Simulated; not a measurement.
# Ni2Sb2Ho2, PBE: a self-consistent calculation at fixed positions

Program: an electronic-structure code (development build), plane waves with its own PAW datasets. The cell is strained, with displaced atoms. It was generated, and needn't be a real material.

## Input

Lengths are in Å, energies in eV and positions fractional. Keys for the starting density, mixing and convergence are left out.

```yaml
crystal:
  lattice:
    - [-3.325487, 6.43174, 3.223207]
    - [3.286724, 0.00029, 3.183862]
    - [3.254981, 3.164601, 0.032033]
  atoms:
    - { symbol: Ni, position: [0.118351, 0.385203, 0.2395] }
    - { symbol: Ni, position: [0.617974, 0.870833, 0.267665] }
    - { symbol: Sb, position: [0.998284, 0.996937, 0.986235] }
    - { symbol: Sb, position: [0.491557, 0.498718, 0.004982] }
    - { symbol: Ho, position: [0.252047, 0.753444, 0.491028] }
    - { symbol: Ho, position: [0.752141, 0.250742, 0.497759] }
kpoints:
  mp_grid: { grid: [3, 5, 5], shift: [0.5, 0.5, 0.5] }
magnetization:
  spin_polarized: false
scf:
  occupations: { method: fermi_dirac, width: 0.0645 }
  lower_state_search: "off"
hamiltonian:
  pseudopotentials: { kind: paw }
  xc: pbe
basis:
  ecutwfc: 420
```

## Result

- Free energy: -47286.2322 eV per cell, -7881.0387 eV per atom (its zero depends on the PAW datasets)
- Energy extrapolated to zero smearing: -47285.8079 eV per cell
- Valence electrons: 108
- k-points at the start of the run: 38
- Spin: not polarised

Electrons near each atom are the smooth valence density's integral over a sphere (radii in Å: Ni 1.38, Sb 1.40, Ho 1.40). The spheres may overlap, only waves up to 11 Å⁻¹ are summed, and the values aren't ionic charges.

| Atom | Electrons |
|---|---|
| Ni 1 | 17.64 |
| Ni 2 | 17.61 |
| Sb 3 | 13.20 |
| Sb 4 | 13.21 |
| Ho 5 | 19.03 |
| Ho 6 | 19.01 |

Long-wave Fourier components of the smooth valence density, as its integral over the cell times exp(-iG·r), in electrons:

| h k l | d, Å | Re | Im |
|---|---|---|---|
| 1 0 0 | 7.495 | 0.00 | -0.61 |
| 0 1 1 | 3.927 | -0.63 | 0.50 |
| 0 1 0 | 3.837 | -0.68 | 1.10 |
| 1 0 1 | 3.821 | 1.18 | -1.04 |
| 2 0 0 | 3.748 | -7.49 | -27.7 |
| 1 1 1 | 3.718 | -10.1 | 31.1 |
| 1 -1 0 | 3.716 | -11.9 | 30.2 |
| 0 0 1 | 3.668 | -10.7 | -30.1 |
| 1 -1 -1 | 3.280 | 19.5 | -3.59 |
| 2 0 1 | 3.189 | 18.9 | 0.18 |
| 1 1 0 | 3.177 | 18.7 | -0.56 |
| 2 -1 0 | 2.981 | -1.11 | -0.10 |
| 2 1 1 | 2.943 | -1.21 | 1.14 |
| 1 0 -1 | 2.939 | 2.40 | -3.03 |

This state isn't known to be the ground state.
